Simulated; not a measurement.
# Ag6Se4Cs2, r2SCAN: a self-consistent calculation at fixed positions

Program: an electronic-structure code (development build), plane waves with its own PAW datasets. The cell is a known structure type with other elements put in, at an estimated volume. It was generated, and needn't be a real material.

## Input

Lengths are in Å, energies in eV and positions fractional. Keys for the starting density, mixing and convergence are left out.

```yaml
crystal:
  lattice:
    - [0.0, 4.447126, 0.0]
    - [8.402817, -2.223563, 0.0]
    - [3.622636, 0.0, -8.167242]
  atoms:
    - { symbol: Ag, position: [0.0568, 0.1136, 0.601] }
    - { symbol: Ag, position: [0.9432, 0.8864, 0.399] }
    - { symbol: Se, position: [0.5192, 0.0384, 0.7801] }
    - { symbol: Se, position: [0.4808, 0.9616, 0.2199] }
    - { symbol: Ag, position: [0.5922, 0.1844, 0.3559] }
    - { symbol: Ag, position: [0.4078, 0.8156, 0.6441] }
    - { symbol: Ag, position: [0.6891, 0.3782, 0.5587] }
    - { symbol: Ag, position: [0.3109, 0.6218, 0.4413] }
    - { symbol: Se, position: [0.1993, 0.3986, 0.3029] }
    - { symbol: Se, position: [0.8007, 0.6014, 0.6971] }
    - { symbol: Cs, position: [0.1358, 0.2716, 0.9531] }
    - { symbol: Cs, position: [0.8642, 0.7284, 0.0469] }
kpoints:
  mp_grid: { grid: [4, 3, 3], shift: [0.5, 0.5, 0.5] }
magnetization:
  spin_polarized: false
scf:
  occupations: { method: gaussian, width: 0.0889 }
  lower_state_search: "off"
hamiltonian:
  pseudopotentials: { kind: paw }
  xc: r2scan
basis:
  ecutwfc: 500
```

## Result

- Free energy: -78914.3974 eV per cell, -6576.1998 eV per atom (its zero depends on the PAW datasets)
- Energy extrapolated to zero smearing: -78914.3974 eV per cell
- Valence electrons: 196
- k-points at the start of the run: 18
- Spin: not polarised

Electrons near each atom are the smooth valence density's integral over a sphere (radii in Å: Ag 1.40, Se 1.40, Cs 1.40). The spheres may overlap, only waves up to 11 Å⁻¹ are summed, and the values aren't ionic charges.

| Atom | Electrons |
|---|---|
| Ag 1 | 18.05 |
| Ag 2 | 18.05 |
| Se 3 | 15.07 |
| Se 4 | 15.07 |
| Ag 5 | 18.03 |
| Ag 6 | 18.03 |
| Ag 7 | 18.04 |
| Ag 8 | 18.04 |
| Se 9 | 15.02 |
| Se 10 | 15.02 |
| Cs 11 | 6.71 |
| Cs 12 | 6.71 |

Long-wave Fourier components of the smooth valence density, as its integral over the cell times exp(-iG·r), in electrons:

| h k l | d, Å | Re | Im |
|---|---|---|---|
| 0 0 1 | 8.167 | -73.9 | 0.00 |
| 0 1 0 | 7.681 | 18.5 | 0.00 |
| 0 1 1 | 7.252 | -3.55 | 0.00 |
| 0 1 -1 | 4.721 | 13.2 | 0.00 |
| 0 1 2 | 4.425 | -9.30 | 0.00 |
| 1 0 0 | 4.272 | -19.6 | 0.00 |
| 1 -1 0 | 4.272 | -19.6 | 0.00 |
| 0 2 1 | 4.191 | 24.7 | 0.00 |
| 0 0 2 | 4.084 | -12.3 | 0.00 |
| 1 0 1 | 3.974 | -13.0 | 0.00 |
| 1 -1 -1 | 3.974 | -13.0 | 0.00 |
| 0 2 0 | 3.841 | 6.50 | 0.00 |
| 0 2 2 | 3.626 | -24.5 | 0.00 |
| 1 0 -1 | 3.621 | 15.6 | 0.00 |

This state isn't known to be the ground state.
